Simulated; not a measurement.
# V2Zr2Si2, PBE: a self-consistent calculation at fixed positions

Program: an electronic-structure code (development build), plane waves with its own PAW datasets. The cell is disordered. It was generated, and needn't be a real material.

## Input

Lengths are in Å, energies in eV and positions fractional. Keys for the starting density, mixing and convergence are left out.

```yaml
crystal:
  lattice:
    - [4.594678, -1.3827, 0.726743]
    - [-0.617694, 4.824091, -0.727735]
    - [-0.39231, 0.053022, 5.088939]
  atoms:
    - { symbol: V, position: [0.264204, 0.043298, 0.030718] }
    - { symbol: V, position: [0.753599, 0.409115, 0.811792] }
    - { symbol: Zr, position: [0.77674, 0.100551, 0.308463] }
    - { symbol: Zr, position: [0.15121, 0.825889, 0.508012] }
    - { symbol: Si, position: [0.586365, 0.523089, 0.365533] }
    - { symbol: Si, position: [0.202618, 0.524406, 0.068745] }
kpoints:
  mp_grid: { grid: [4, 4, 4], shift: [0.0, 0.5, 0.5] }
magnetization:
  spin_polarized: false
scf:
  occupations: { method: fermi_dirac }
  lower_state_search: "off"
hamiltonian:
  pseudopotentials: { kind: paw }
  xc: pbe
basis:
  ecutwfc: 420
```

## Result

- Free energy: -15462.3585 eV per cell, -2577.0598 eV per atom (its zero depends on the PAW datasets)
- Energy extrapolated to zero smearing: -15462.2441 eV per cell
- Valence electrons: 58
- k-points at the start of the run: 32
- Spin: not polarised

Electrons near each atom are the smooth valence density's integral over a sphere (radii in Å: V 1.40, Zr 1.40, Si 1.40). The spheres may overlap, only waves up to 11 Å⁻¹ are summed, and the values aren't ionic charges.

| Atom | Electrons |
|---|---|
| V 1 | 12.42 |
| V 2 | 12.13 |
| Zr 3 | 10.37 |
| Zr 4 | 10.32 |
| Si 5 | 3.56 |
| Si 6 | 3.71 |

Long-wave Fourier components of the smooth valence density, as its integral over the cell times exp(-iG·r), in electrons:

| h k l | d, Å | Re | Im |
|---|---|---|---|
| 0 0 1 | 5.061 | 3.12 | -3.13 |
| 0 1 0 | 4.436 | 7.49 | -5.27 |
| 1 0 0 | 4.402 | 4.35 | 0.52 |
| 1 -1 0 | 4.088 | -10.1 | -17.1 |
| 0 1 -1 | 3.528 | 0.00 | 3.18 |
| 1 -1 1 | 3.383 | 13.6 | -9.15 |
| 1 0 1 | 3.358 | -7.47 | -3.96 |
| 1 0 -1 | 3.286 | -0.12 | -4.26 |
| 0 1 1 | 3.172 | 0.80 | -19.9 |
| 1 -1 -1 | 3.010 | -7.77 | -3.32 |
| 1 1 0 | 2.626 | 10.0 | -8.86 |
| 0 0 2 | 2.531 | 2.90 | 5.19 |
| 1 -2 0 | 2.427 | 1.03 | -1.73 |
| 2 -1 0 | 2.410 | -9.73 | -5.90 |

This state isn't known to be the ground state.
